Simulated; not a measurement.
# CdCrF6, PBEsol +U: a self-consistent calculation at fixed positions

Program: an electronic-structure code (development build), plane waves with its own PAW datasets. The cell is strained, with displaced atoms. It was generated, and needn't be a real material.

## Input

Lengths are in Å, energies in eV and positions fractional. Keys for the starting density, mixing and convergence are left out.

```yaml
crystal:
  lattice:
    - [2.565562, 4.46494, -0.012483]
    - [-2.574022, 4.469824, -0.000752]
    - [-0.007888, -2.985229, 4.70437]
  atoms:
    - { symbol: Cd, position: [0.46398, 0.515379, 0.513204], spin: 0.0 }
    - { symbol: Cr, position: [0.048531, 0.015252, 0.02479], spin: 3.0 }
    - { symbol: F, position: [0.216661, 0.61547, 0.741201], spin: 0.0 }
    - { symbol: F, position: [0.925674, 0.178723, 0.786996], spin: 0.0 }
    - { symbol: F, position: [0.668852, 0.938877, 0.796432], spin: 0.0 }
    - { symbol: F, position: [0.793504, 0.376448, 0.223914], spin: 0.0 }
    - { symbol: F, position: [0.043221, 0.764883, 0.236723], spin: 0.0 }
    - { symbol: F, position: [0.390344, 0.031583, 0.175447], spin: 0.0 }
kpoints:
  mp_grid: { grid: [4, 4, 4], shift: [0.5, 0.0, 0.0] }
magnetization:
  spin_polarized: true
scf:
  occupations: { method: gaussian, width: 0.0224 }
hamiltonian:
  pseudopotentials: { kind: paw }
  xc: pbesol
  hubbard:
    projectors: all-electron-ortho-atomic
    sites: [{ species: Cr, l: d, u_eff: 4.55 }]
    double_counting: amf
basis:
  ecutwfc: 420
```

## Result

- Free energy: -16336.7369 eV per cell, -2042.0921 eV per atom (its zero depends on the PAW datasets)
- Energy extrapolated to zero smearing: -16336.7369 eV per cell
- Valence electrons: 76
- k-points at the start of the run: 32
- Spin: collinear
- Total spin moment of the cell: about 0.0 μB

Electrons near each atom are the smooth valence density's integral over a sphere (radii in Å: Cd 1.40, Cr 1.40, F 0.96). The spheres may overlap, only waves up to 11 Å⁻¹ are summed, and the values aren't ionic charges. The spin moments are the program's own, from other spheres that don't overlap.

| Atom | Electrons | Spin moment, μB |
|---|---|---|
| Cd 1 | 18.69 | 0.00 |
| Cr 2 | 16.23 | 0.00 |
| F 3 | 6.75 | 0.00 |
| F 4 | 6.82 | 0.03 |
| F 5 | 6.69 | -0.01 |
| F 6 | 6.68 | -0.01 |
| F 7 | 6.65 | 0.00 |
| F 8 | 6.83 | -0.01 |

Eigenvalues of the Hubbard occupation matrices (spin up; spin down):

- Cr 2 3d: 0.17 0.25 0.29 0.34 0.97; 0.17 0.25 0.30 0.34 0.97

Long-wave Fourier components of the smooth valence density, as its integral over the cell times exp(-iG·r), in electrons:

| h k l | d, Å | Re | Im |
|---|---|---|---|
| 0 0 1 | 4.700 | 2.10 | 0.01 |
| 1 1 -1 | 4.262 | 0.43 | -10.6 |
| 0 1 0 | 4.254 | 0.88 | 2.10 |
| 1 0 0 | 4.238 | 1.60 | -4.24 |
| 1 0 -1 | 3.773 | 24.5 | 4.40 |
| 1 1 0 | 3.768 | 27.3 | 0.94 |
| 0 1 -1 | 3.764 | 30.0 | -3.04 |
| 1 1 -2 | 2.771 | 19.0 | -2.46 |
| 0 1 1 | 2.768 | 24.5 | -4.19 |
| 1 0 1 | 2.756 | 18.5 | -0.41 |
| 1 2 -1 | 2.579 | 7.84 | -5.36 |
| 2 1 -1 | 2.575 | 4.13 | 2.58 |
| 1 -1 0 | 2.570 | 6.44 | 3.76 |
| 1 0 -2 | 2.388 | -4.19 | -8.51 |

This state isn't known to be the ground state.
